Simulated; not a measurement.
# CeCuGa3, PBE +U with spin-orbit coupling: a self-consistent calculation at fixed positions

Program: an electronic-structure code (development build), plane waves with its own PAW datasets. The cell matches entry 4344612 of the Crystallography Open Database, at 0.981 times its volume per atom.

## Input

Lengths are in Å, energies in eV and positions fractional. Keys for the starting density, mixing and convergence are left out.

```yaml
crystal:
  lattice:
    - [0.0, 4.22109, 0.0]
    - [4.22109, 0.0, 0.0]
    - [2.110545, 2.110545, -5.184687]
  atoms:
    - { symbol: Ce, position: [0.1365, 0.1365, 0.727] }
    - { symbol: Cu, position: [0.5221, 0.5221, 0.9558] }
    - { symbol: Ga, position: [0.8858, 0.3858, 0.2284] }
    - { symbol: Ga, position: [0.3858, 0.8858, 0.2284] }
    - { symbol: Ga, position: [0.7504, 0.7504, 0.4992] }
kpoints:
  mp_grid: { grid: [5, 5, 4], shift: [0.0, 0.0, 0.0] }
magnetization:
  noncollinear: true
  spin_orbit: true
scf:
  occupations: { method: methfessel_paxton, width: 0.0208 }
hamiltonian:
  pseudopotentials: { kind: paw_fr }
  xc: pbe
  hubbard:
    projectors: all-electron-ortho-atomic
    sites: [{ species: Ce, l: f, u: 7.87, j: 0.7 }]
basis:
  ecutwfc: 420
```

## Result

- Free energy: -24556.2042 eV per cell, -4911.2408 eV per atom (its zero depends on the PAW datasets)
- Energy extrapolated to zero smearing: -24556.2042 eV per cell
- Valence electrons: 70
- k-points at the start of the run: 33
- Spin: spinor wavefunctions, with every site's spin moment under 0.01 μB

Electrons near each atom are the smooth valence density's integral over a sphere (radii in Å: Ce 1.40, Cu 1.40, Ga 1.40). The spheres may overlap, only waves up to 11 Å⁻¹ are summed, and the values aren't ionic charges.

| Atom | Electrons |
|---|---|
| Ce 1 | 9.22 |
| Cu 2 | 18.82 |
| Ga 3 | 12.22 |
| Ga 4 | 12.22 |
| Ga 5 | 12.44 |

Eigenvalues of the Hubbard occupation matrices (spin and orbital together):

- Ce 1 4f: 0.00 0.00 0.00 0.00 0.01 0.01 0.01 0.01 0.01 0.01 0.01 0.01 0.43 0.43

Long-wave Fourier components of the smooth valence density, as its integral over the cell times exp(-iG·r), in electrons:

| h k l | d, Å | Re | Im |
|---|---|---|---|
| 0 0 1 | 5.185 | 7.14 | -9.36 |
| 0 1 0 | 3.910 | -11.7 | 7.62 |
| 0 1 1 | 3.910 | -11.7 | -7.62 |
| 1 0 0 | 3.910 | -11.7 | 7.62 |
| 1 0 1 | 3.910 | -11.7 | -7.62 |
| 1 1 1 | 2.985 | 9.83 | 0.00 |
| 1 -1 0 | 2.985 | 9.84 | 0.00 |
| 0 1 2 | 2.674 | -15.6 | 4.87 |
| 0 1 -1 | 2.674 | -15.6 | -4.86 |
| 1 0 2 | 2.674 | -15.6 | 4.87 |
| 1 0 -1 | 2.674 | -15.6 | -4.86 |
| 0 0 2 | 2.592 | 0.62 | 1.82 |
| 1 1 0 | 2.587 | 1.90 | -23.4 |
| 1 1 2 | 2.587 | 1.90 | 23.4 |

A later search on this cell and these settings reached a state 412 meV per atom lower, so the state above isn't the ground state. An open f shell has many self-consistent states, and a run often ends in a higher one.
